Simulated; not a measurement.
# SrTiO3, r2SCANh: a self-consistent calculation at fixed positions

Program: an electronic-structure code (development build), plane waves with its own PAW datasets. The cell matches entry 1512124 of the Crystallography Open Database, at 1.028 times its volume per atom.

## Input

Lengths are in Å, energies in eV and positions fractional. Keys for the starting density, mixing and convergence are left out.

```yaml
crystal:
  lattice:
    - [3.935633, 0.0, 0.0]
    - [0.0, 3.935633, 0.0]
    - [0.0, 0.0, 3.935633]
  atoms:
    - { symbol: Sr, position: [0.5, 0.5, 0.5] }
    - { symbol: Ti, position: [0.0, 0.0, 0.0], spin: 1.0 }
    - { symbol: O, position: [0.5, 0.0, 0.0] }
    - { symbol: O, position: [0.0, 0.5, 0.0] }
    - { symbol: O, position: [0.0, 0.0, 0.5] }
kpoints:
  mp_grid: { grid: [3, 3, 3], shift: [0, 0, 0] }
magnetization:
  spin_polarized: true
scf:
  occupations: { method: fermi_dirac, width: 0.0744 }
hamiltonian:
  pseudopotentials: { kind: paw }
  xc: r2scanh
basis:
  ecutwfc: 500
```

## Result

The hybrid ran on the mesh above. Its free energy and density were then corrected to a 5×5×5 mesh, by adding the change that an r2SCAN run showed between the two meshes.

- Free energy: -7773.5480 eV per cell, -1554.7096 eV per atom (its zero depends on the PAW datasets)
- Valence electrons: 40
- k-points at the start of the run: 4
- Spin: collinear, with every site's spin moment under 0.01 μB

Electrons near each atom are the smooth valence density's integral over a sphere (radii in Å: Sr 1.40, Ti 1.40, O 0.95). The spheres may overlap, only waves up to 11 Å⁻¹ are summed, and the values aren't ionic charges.

| Atom | Electrons |
|---|---|
| Sr 1 | 8.02 |
| Ti 2 | 11.85 |
| O 3 | 5.77 |
| O 4 | 5.77 |
| O 5 | 5.77 |

Long-wave Fourier components of the smooth valence density, as its integral over the cell times exp(-iG·r), in electrons:

| h k l | d, Å | Re | Im |
|---|---|---|---|
| 0 0 1 | 3.936 | 7.61 | 0.00 |
| 0 1 0 | 3.936 | 7.61 | 0.00 |
| 1 0 0 | 3.936 | 7.61 | 0.00 |
| 0 1 1 | 2.783 | 6.54 | 0.00 |
| 0 1 -1 | 2.783 | 6.54 | 0.00 |
| 1 0 1 | 2.783 | 6.54 | 0.00 |
| 1 0 -1 | 2.783 | 6.54 | 0.00 |
| 1 1 0 | 2.783 | 6.54 | 0.00 |
| 1 -1 0 | 2.783 | 6.54 | 0.00 |
| 1 1 1 | 2.272 | -8.33 | 0.00 |
| 1 1 -1 | 2.272 | -8.33 | 0.00 |
| 1 -1 1 | 2.272 | -8.33 | 0.00 |
| 1 -1 -1 | 2.272 | -8.33 | 0.00 |
| 0 0 2 | 1.968 | 15.8 | 0.00 |

This state isn't known to be the ground state. A hybrid can settle in a wrong state on a partly filled d or f shell, so these values are doubtful.
